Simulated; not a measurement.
# NbF6Be2, PBE: a self-consistent calculation at fixed positions

Program: an electronic-structure code (development build), plane waves with its own PAW datasets. The cell is a known structure type with other elements put in, at an estimated volume. It was generated, and needn't be a real material.

## Input

Lengths are in Å, energies in eV and positions fractional. Keys for the starting density, mixing and convergence are left out.

```yaml
crystal:
  lattice:
    - [2.407498, 4.169909, 0.0]
    - [-2.407498, 4.169909, 0.0]
    - [0.0, 0.0, 4.479148]
  atoms:
    - { symbol: Nb, position: [0.0, 0.0, 0.0] }
    - { symbol: F, position: [0.329, 0.671, 0.259] }
    - { symbol: F, position: [0.0, 0.329, 0.259] }
    - { symbol: F, position: [0.671, 0.0, 0.259] }
    - { symbol: F, position: [0.0, 0.671, 0.741] }
    - { symbol: F, position: [0.671, 0.329, 0.741] }
    - { symbol: F, position: [0.329, 0.0, 0.741] }
    - { symbol: Be, position: [0.3333, 0.3334, 0.5] }
    - { symbol: Be, position: [0.6667, 0.6666, 0.5] }
kpoints:
  mp_grid: { grid: [4, 4, 4], shift: [0.0, 0.0, 0.5] }
magnetization:
  spin_polarized: false
scf:
  occupations: { method: fermi_dirac }
  lower_state_search: "off"
hamiltonian:
  pseudopotentials: { kind: paw }
  xc: pbe
basis:
  ecutwfc: 420
```

## Result

- Free energy: -9589.1132 eV per cell, -1065.4570 eV per atom (its zero depends on the PAW datasets)
- Energy extrapolated to zero smearing: -9588.9577 eV per cell
- Valence electrons: 59
- k-points at the start of the run: 20
- Spin: not polarised

Electrons near each atom are the smooth valence density's integral over a sphere (radii in Å: Nb 1.40, F 0.96, Be 1.31). The spheres may overlap, only waves up to 11 Å⁻¹ are summed, and the values aren't ionic charges.

| Atom | Electrons |
|---|---|
| Nb 1 | 12.42 |
| F 2 | 6.78 |
| F 3 | 6.78 |
| F 4 | 6.78 |
| F 5 | 6.78 |
| F 6 | 6.78 |
| F 7 | 6.78 |
| Be 8 | 2.00 |
| Be 9 | 2.00 |

Long-wave Fourier components of the smooth valence density, as its integral over the cell times exp(-iG·r), in electrons:

| h k l | d, Å | Re | Im |
|---|---|---|---|
| 0 0 1 | 4.479 | 5.54 | 0.00 |
| 1 0 0 | 4.170 | 8.77 | 0.00 |
| 1 1 0 | 4.170 | 8.77 | 0.00 |
| 0 1 0 | 4.170 | 8.77 | 0.00 |
| 1 0 1 | 3.052 | 7.37 | 0.00 |
| 1 0 -1 | 3.052 | 7.37 | 0.00 |
| 1 1 1 | 3.052 | 7.37 | 0.00 |
| 1 1 -1 | 3.052 | 7.37 | 0.00 |
| 0 1 1 | 3.052 | 7.37 | 0.00 |
| 0 1 -1 | 3.052 | 7.37 | 0.00 |
| 2 1 0 | 2.408 | -8.69 | 0.00 |
| 1 -1 0 | 2.408 | -8.69 | 0.00 |
| 1 2 0 | 2.408 | -8.69 | 0.00 |
| 0 0 2 | 2.240 | -21.5 | 0.00 |

This state isn't known to be the ground state.
